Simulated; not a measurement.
# NTh, r2SCAN: a self-consistent calculation at fixed positions

Program: an electronic-structure code (development build), plane waves with its own PAW datasets. The cell is a known structure type with other elements put in, then strained and with its atoms displaced. It was generated, and needn't be a real material.

## Input

Lengths are in Å, energies in eV and positions fractional. Keys for the starting density, mixing and convergence are left out.

```yaml
crystal:
  lattice:
    - [3.839076, -0.006587, 0.015317]
    - [-0.006587, 3.755359, -0.041259]
    - [0.015317, -0.041259, 3.790362]
  atoms:
    - { symbol: "N", position: [0.51757, 0.493986, 0.500719] }
    - { symbol: Th, position: [0.989115, 0.93448, 0.018137] }
kpoints:
  mp_grid: { grid: [5, 5, 5], shift: [0.5, 0.5, 0.5] }
magnetization:
  spin_polarized: false
scf:
  occupations: { method: fermi_dirac, width: 0.07 }
  lower_state_search: "off"
hamiltonian:
  pseudopotentials: { kind: paw }
  xc: r2scan
basis:
  ecutwfc: 500
```

## Result

- Free energy: -13627.7509 eV per cell, -6813.8754 eV per atom (its zero depends on the PAW datasets)
- Energy extrapolated to zero smearing: -13627.7402 eV per cell
- Valence electrons: 17
- k-points at the start of the run: 63
- Spin: not polarised

Electrons near each atom are the smooth valence density's integral over a sphere (radii in Å: N 1.02, Th 1.40). The spheres may overlap, only waves up to 11 Å⁻¹ are summed, and the values aren't ionic charges.

| Atom | Electrons |
|---|---|
| N 1 | 4.38 |
| Th 2 | 8.30 |

Long-wave Fourier components of the smooth valence density, as its integral over the cell times exp(-iG·r), in electrons:

| h k l | d, Å | Re | Im |
|---|---|---|---|
| 1 0 0 | 3.839 | 1.52 | 0.85 |
| 0 0 1 | 3.790 | 1.39 | -0.62 |
| 0 1 0 | 3.755 | 0.89 | 2.04 |
| 1 0 1 | 2.708 | 6.04 | -0.49 |
| 0 1 -1 | 2.697 | 5.56 | 1.59 |
| 1 -1 0 | 2.689 | 5.75 | -1.43 |
| 1 0 -1 | 2.686 | 5.91 | 0.21 |
| 1 1 0 | 2.680 | 5.57 | 1.11 |
| 0 1 1 | 2.639 | 5.59 | 0.90 |
| 1 -1 1 | 2.215 | -0.75 | -0.36 |
| 1 1 -1 | 2.198 | -0.87 | 1.00 |
| 1 1 1 | 2.178 | -0.73 | 0.69 |
| 1 -1 -1 | 2.171 | -0.66 | -0.03 |
| 2 0 0 | 1.919 | 2.60 | -0.25 |

This state isn't known to be the ground state.
